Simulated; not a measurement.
# Mn2VTaAs2, r2SCAN: a self-consistent calculation at fixed positions

Program: an electronic-structure code (development build), plane waves with its own PAW datasets. The cell is a crystal's, with a point defect. It was generated, and needn't be a real material.

## Input

Lengths are in Å, energies in eV and positions fractional. Keys for the starting density, mixing and convergence are left out.

```yaml
crystal:
  lattice:
    - [3.63022, -0.112774, 0.046806]
    - [-0.112774, 3.81029, 0.033219]
    - [0.081527, 0.057861, 6.527022]
  atoms:
    - { symbol: Mn, position: [0.978184, 0.482263, 0.331864] }
    - { symbol: Mn, position: [0.477737, 0.037669, 0.660826] }
    - { symbol: V, position: [0.019697, 0.986328, 0.023258] }
    - { symbol: Ta, position: [0.530627, 0.447629, 0.004302] }
    - { symbol: As, position: [0.965825, 0.528316, 0.724962] }
    - { symbol: As, position: [0.483419, 0.992593, 0.264488] }
kpoints:
  mp_grid: { grid: [5, 5, 3], shift: [0.5, 0.0, 0.5] }
magnetization:
  spin_polarized: false
scf:
  occupations: { method: gaussian, width: 0.095 }
  lower_state_search: "off"
hamiltonian:
  pseudopotentials: { kind: paw }
  xc: r2scan
basis:
  ecutwfc: 500
```

## Result

- Free energy: -30396.3974 eV per cell, -5066.0662 eV per atom (its zero depends on the PAW datasets)
- Energy extrapolated to zero smearing: -30396.3775 eV per cell
- Valence electrons: 86
- k-points at the start of the run: 38
- Spin: not polarised

Electrons near each atom are the smooth valence density's integral over a sphere (radii in Å: Mn 1.40, V 1.40, Ta 1.40, As 1.40). The spheres may overlap, only waves up to 11 Å⁻¹ are summed, and the values aren't ionic charges.

| Atom | Electrons |
|---|---|
| Mn 1 | 14.51 |
| Mn 2 | 14.41 |
| V 3 | 12.78 |
| Ta 4 | 11.74 |
| As 5 | 14.49 |
| As 6 | 14.70 |

Long-wave Fourier components of the smooth valence density, as its integral over the cell times exp(-iG·r), in electrons:

| h k l | d, Å | Re | Im |
|---|---|---|---|
| 0 0 1 | 6.525 | 5.25 | -2.44 |
| 0 1 0 | 3.804 | 1.67 | -3.45 |
| 1 0 0 | 3.624 | 1.32 | 1.58 |
| 0 1 1 | 3.314 | 2.06 | -3.50 |
| 0 0 2 | 3.262 | -15.2 | -4.86 |
| 0 1 -1 | 3.260 | 2.44 | 3.42 |
| 1 0 1 | 3.204 | 0.57 | 1.04 |
| 1 0 -1 | 3.134 | 2.25 | -0.76 |
| 1 -1 0 | 2.708 | -24.3 | -12.6 |
| 1 1 0 | 2.548 | -23.5 | -2.64 |
| 1 -1 1 | 2.507 | 27.8 | -1.32 |
| 0 1 2 | 2.500 | 1.82 | -14.8 |
| 1 -1 -1 | 2.496 | 17.2 | -1.99 |
| 1 0 2 | 2.457 | -0.20 | 8.85 |

This state isn't known to be the ground state.
